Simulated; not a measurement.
# Bi4Lu2Au2, PBE: a self-consistent calculation at fixed positions

Program: an electronic-structure code (development build), plane waves with its own PAW datasets. The cell is a known structure type with other elements put in, at an estimated volume, with no exact symmetry. It was generated, and needn't be a real material.

## Input

Lengths are in Å, energies in eV and positions fractional. Keys for the starting density, mixing and convergence are left out.

```yaml
crystal:
  lattice:
    - [4.51906465, -0.00558496, 0.01298295]
    - [-0.00558496, 4.42161857, -0.0113026]
    - [0.02787719, -0.02426833, 9.70445814]
  atoms:
    - { symbol: Bi, position: [0.220011, 0.215029, 0.793472] }
    - { symbol: Bi, position: [0.789502, 0.752529, 0.160409] }
    - { symbol: Lu, position: [0.748634, 0.733117, 0.767735] }
    - { symbol: Lu, position: [0.21461, 0.283487, 0.236826] }
    - { symbol: Bi, position: [0.726288, 0.258073, 0.495276] }
    - { symbol: Bi, position: [0.223032, 0.690812, 0.510349] }
    - { symbol: Au, position: [0.733785, 0.193909, 0.028889] }
    - { symbol: Au, position: [0.184734, 0.709177, 0.984168] }
kpoints:
  mp_grid: { grid: [4, 4, 2], shift: [0.0, 0.0, 0.5] }
magnetization:
  spin_polarized: false
scf:
  occupations: { method: fermi_dirac }
  lower_state_search: "off"
hamiltonian:
  pseudopotentials: { kind: paw }
  xc: pbe
basis:
  ecutwfc: 420
```

## Result

- Free energy: -105349.9157 eV per cell, -13168.7395 eV per atom (its zero depends on the PAW datasets)
- Energy extrapolated to zero smearing: -105349.8648 eV per cell
- Valence electrons: 148
- k-points at the start of the run: 16
- Spin: not polarised

Electrons near each atom are the smooth valence density's integral over a sphere (radii in Å: Bi 1.40, Lu 1.40, Au 1.40). The spheres may overlap, only waves up to 11 Å⁻¹ are summed, and the values aren't ionic charges.

| Atom | Electrons |
|---|---|
| Bi 1 | 12.98 |
| Bi 2 | 13.34 |
| Lu 3 | 22.86 |
| Lu 4 | 22.85 |
| Bi 5 | 12.93 |
| Bi 6 | 12.94 |
| Au 7 | 18.14 |
| Au 8 | 18.08 |

Long-wave Fourier components of the smooth valence density, as its integral over the cell times exp(-iG·r), in electrons:

| h k l | d, Å | Re | Im |
|---|---|---|---|
| 0 0 1 | 9.704 | 23.7 | 0.60 |
| 0 0 2 | 4.852 | -3.43 | -6.43 |
| 1 0 0 | 4.519 | 13.9 | 1.60 |
| 0 1 0 | 4.422 | -7.03 | 0.31 |
| 1 0 1 | 4.106 | -9.58 | 0.26 |
| 1 0 -1 | 4.088 | 22.2 | 7.90 |
| 0 1 -1 | 4.031 | 30.8 | 1.99 |
| 0 1 1 | 4.016 | -19.6 | 7.20 |
| 1 0 2 | 3.316 | 8.13 | 3.31 |
| 1 0 -2 | 3.297 | -12.5 | 4.42 |
| 0 1 -2 | 3.276 | 1.13 | 4.37 |
| 0 1 2 | 3.260 | 1.50 | 2.88 |
| 0 0 3 | 3.235 | -19.3 | -8.35 |
| 1 -1 0 | 3.164 | 9.62 | 4.71 |

This state isn't known to be the ground state.
